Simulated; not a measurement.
# Br6Pb2Cs2, r2SCAN: a self-consistent calculation at fixed positions

Program: an electronic-structure code (development build), plane waves with its own PAW datasets. The cell is a crystal's, with a point defect. It was generated, and needn't be a real material.

## Input

Lengths are in Å, energies in eV and positions fractional. Keys for the starting density, mixing and convergence are left out.

```yaml
crystal:
  lattice:
    - [11.654037, -0.033061, 0.050489]
    - [-0.01653, 5.791391, 0.009655]
    - [0.025244, 0.009655, 5.706296]
  atoms:
    - { symbol: Br, position: [0.00132, 0.533454, 0.525712] }
    - { symbol: Br, position: [0.506235, 0.511077, 0.482833] }
    - { symbol: Br, position: [0.264485, 0.038412, 0.53462] }
    - { symbol: Br, position: [0.755969, 0.000342, 0.537315] }
    - { symbol: Br, position: [0.254374, 0.556358, 0.005298] }
    - { symbol: Pb, position: [0.769182, 0.500519, 0.013547] }
    - { symbol: Pb, position: [0.230736, 0.519276, 0.533596] }
    - { symbol: Br, position: [0.721491, 0.45221, 0.521532] }
    - { symbol: Cs, position: [0.012371, 0.978088, 0.02736] }
    - { symbol: Cs, position: [0.513654, 0.039718, 0.956506] }
kpoints:
  mp_grid: { grid: [2, 3, 3], shift: [0.0, 0.0, 0.5] }
magnetization:
  spin_polarized: true
scf:
  occupations: { method: fermi_dirac, width: 0.0937 }
hamiltonian:
  pseudopotentials: { kind: paw }
  xc: r2scan
total_charge: 1
basis:
  ecutwfc: 500
```

## Result

- Free energy: -51983.6598 eV per cell, -5198.3660 eV per atom (its zero depends on the PAW datasets)
- Energy extrapolated to zero smearing: -51983.6005 eV per cell
- Valence electrons: 87
- k-points at the start of the run: 10
- Spin: collinear
- Total spin moment of the cell: about 0.6 μB

Electrons near each atom are the smooth valence density's integral over a sphere (radii in Å: Br 1.40, Pb 1.40, Cs 1.40). The spheres may overlap, only waves up to 11 Å⁻¹ are summed, and the values aren't ionic charges. The spin moments are the program's own, from other spheres that don't overlap.

| Atom | Electrons | Spin moment, μB |
|---|---|---|
| Br 1 | 6.06 | 0.01 |
| Br 2 | 6.02 | -0.01 |
| Br 3 | 6.08 | 0.00 |
| Br 4 | 5.99 | 0.00 |
| Br 5 | 6.09 | 0.00 |
| Pb 6 | 11.76 | 0.19 |
| Pb 7 | 11.87 | 0.00 |
| Br 8 | 6.06 | -0.03 |
| Cs 9 | 6.65 | 0.01 |
| Cs 10 | 6.65 | 0.01 |

Long-wave Fourier components of the smooth valence density, as its integral over the cell times exp(-iG·r), in electrons:

| h k l | d, Å | Re | Im |
|---|---|---|---|
| 1 0 0 | 11.654 | 1.46 | -0.03 |
| 2 0 0 | 5.827 | -20.1 | -2.72 |
| 0 1 0 | 5.791 | -20.4 | 1.28 |
| 0 0 1 | 5.706 | -9.35 | 5.39 |
| 1 -1 0 | 5.198 | -5.14 | -3.36 |
| 1 1 0 | 5.174 | 1.82 | 3.68 |
| 1 0 1 | 5.143 | 3.19 | 9.50 |
| 1 0 -1 | 5.107 | -0.80 | 11.8 |
| 2 -1 0 | 4.119 | 18.5 | 0.90 |
| 2 1 0 | 4.096 | 18.2 | 1.40 |
| 2 0 1 | 4.095 | 8.97 | 1.20 |
| 0 1 1 | 4.072 | 9.35 | 1.59 |
| 2 0 -1 | 4.059 | 7.49 | 6.79 |
| 0 1 -1 | 4.058 | 8.27 | 0.42 |

This state isn't known to be the ground state.
